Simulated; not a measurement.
# Re2Ba4O12Ca2, PBE: a self-consistent calculation at fixed positions

Program: an electronic-structure code (development build), plane waves with its own PAW datasets. The cell is a slab in vacuum. It was generated, and needn't be a real material.

## Input

Lengths are in Å, energies in eV and positions fractional. Keys for the starting density, mixing and convergence are left out.

```yaml
crystal:
  lattice:
    - [6.093287, 0.0, 0.0]
    - [3.190339, -9.87724, 0.0]
    - [0.0, 0.0, 14.462176]
  atoms:
    - { symbol: Re, position: [0.996962, 0.03287, 0.007928] }
    - { symbol: Re, position: [0.320786, 0.486606, 0.188022] }
    - { symbol: Ba, position: [0.854963, 0.403, 0.047591] }
    - { symbol: Ba, position: [0.129387, 0.878215, 0.239007] }
    - { symbol: Ba, position: [0.524884, 0.132621, 0.148937] }
    - { symbol: Ba, position: [0.716921, 0.616509, 0.335435] }
    - { symbol: O, position: [0.471578, 0.644764, 0.160227] }
    - { symbol: O, position: [0.717516, 0.104121, 0.350765] }
    - { symbol: O, position: [0.966769, 0.105661, 0.154924] }
    - { symbol: O, position: [0.240387, 0.601485, 0.314518] }
    - { symbol: O, position: [0.846889, 0.90454, 0.050072] }
    - { symbol: O, position: [0.116191, 0.356687, 0.238295] }
    - { symbol: O, position: [0.378455, 0.42487, 0.053938] }
    - { symbol: O, position: [0.609094, 0.880474, 0.25369] }
    - { symbol: O, position: [0.042292, 0.622161, 0.155662] }
    - { symbol: O, position: [0.29764, 0.097157, 0.341471] }
    - { symbol: O, position: [0.345994, 0.923304, 0.063136] }
    - { symbol: O, position: [0.583916, 0.38239, 0.218059] }
    - { symbol: Ca, position: [0.65662, 0.764075, 0.096293] }
    - { symbol: Ca, position: [0.932922, 0.245213, 0.28615] }
kpoints:
  mp_grid: { grid: [3, 2, 1], shift: [0.5, 0.0, 0.0] }
magnetization:
  spin_polarized: false
scf:
  occupations: { method: fermi_dirac }
  lower_state_search: "off"
hamiltonian:
  pseudopotentials: { kind: paw }
  xc: pbe
basis:
  ecutwfc: 420
```

## Result

- Free energy: -55974.2737 eV per cell, -2798.7137 eV per atom (its zero depends on the PAW datasets)
- Energy extrapolated to zero smearing: -55973.9089 eV per cell
- Valence electrons: 162
- k-points at the start of the run: 4
- Spin: not polarised

Electrons near each atom are the smooth valence density's integral over a sphere (radii in Å: Re 1.40, Ba 1.40, O 0.95, Ca 1.40). The spheres may overlap, only waves up to 11 Å⁻¹ are summed, and the values aren't ionic charges.

| Atom | Electrons |
|---|---|
| Re 1 | 13.30 |
| Re 2 | 14.33 |
| Ba 3 | 7.29 |
| Ba 4 | 7.33 |
| Ba 5 | 7.35 |
| Ba 6 | 7.28 |
| O 7 | 5.60 |
| O 8 | 5.28 |
| O 9 | 5.54 |
| O 10 | 5.50 |
| O 11 | 5.59 |
| O 12 | 5.60 |
| O 13 | 5.53 |
| O 14 | 5.41 |
| O 15 | 5.64 |
| O 16 | 5.28 |
| O 17 | 5.51 |
| O 18 | 5.86 |
| Ca 19 | 8.73 |
| Ca 20 | 8.82 |

Long-wave Fourier components of the smooth valence density, as the integral over the cell of the density times exp(-iG·r), in electrons:

| h k l | d, Å | Re | Im |
|---|---|---|---|
| 0 0 1 | 14.462 | 55.1 | -111 |
| 0 1 0 | 9.877 | 2.76 | -3.31 |
| 0 1 1 | 8.156 | 5.00 | 11.7 |
| 0 1 -1 | 8.156 | 8.99 | -5.90 |
| 0 0 2 | 7.231 | -27.2 | -36.2 |
| 1 1 0 | 5.846 | 15.3 | 1.04 |
| 0 1 2 | 5.835 | 27.7 | 11.1 |
| 0 1 -2 | 5.835 | 12.3 | -3.99 |
| 1 0 0 | 5.798 | 4.29 | -0.89 |
| 1 1 1 | 5.420 | 15.9 | -3.57 |
| 1 1 -1 | 5.420 | 8.20 | 7.26 |
| 1 0 1 | 5.382 | 0.82 | 5.23 |
| 1 0 -1 | 5.382 | 11.5 | -3.75 |
| 0 2 0 | 4.939 | 22.2 | -3.92 |

This state isn't known to be the ground state.
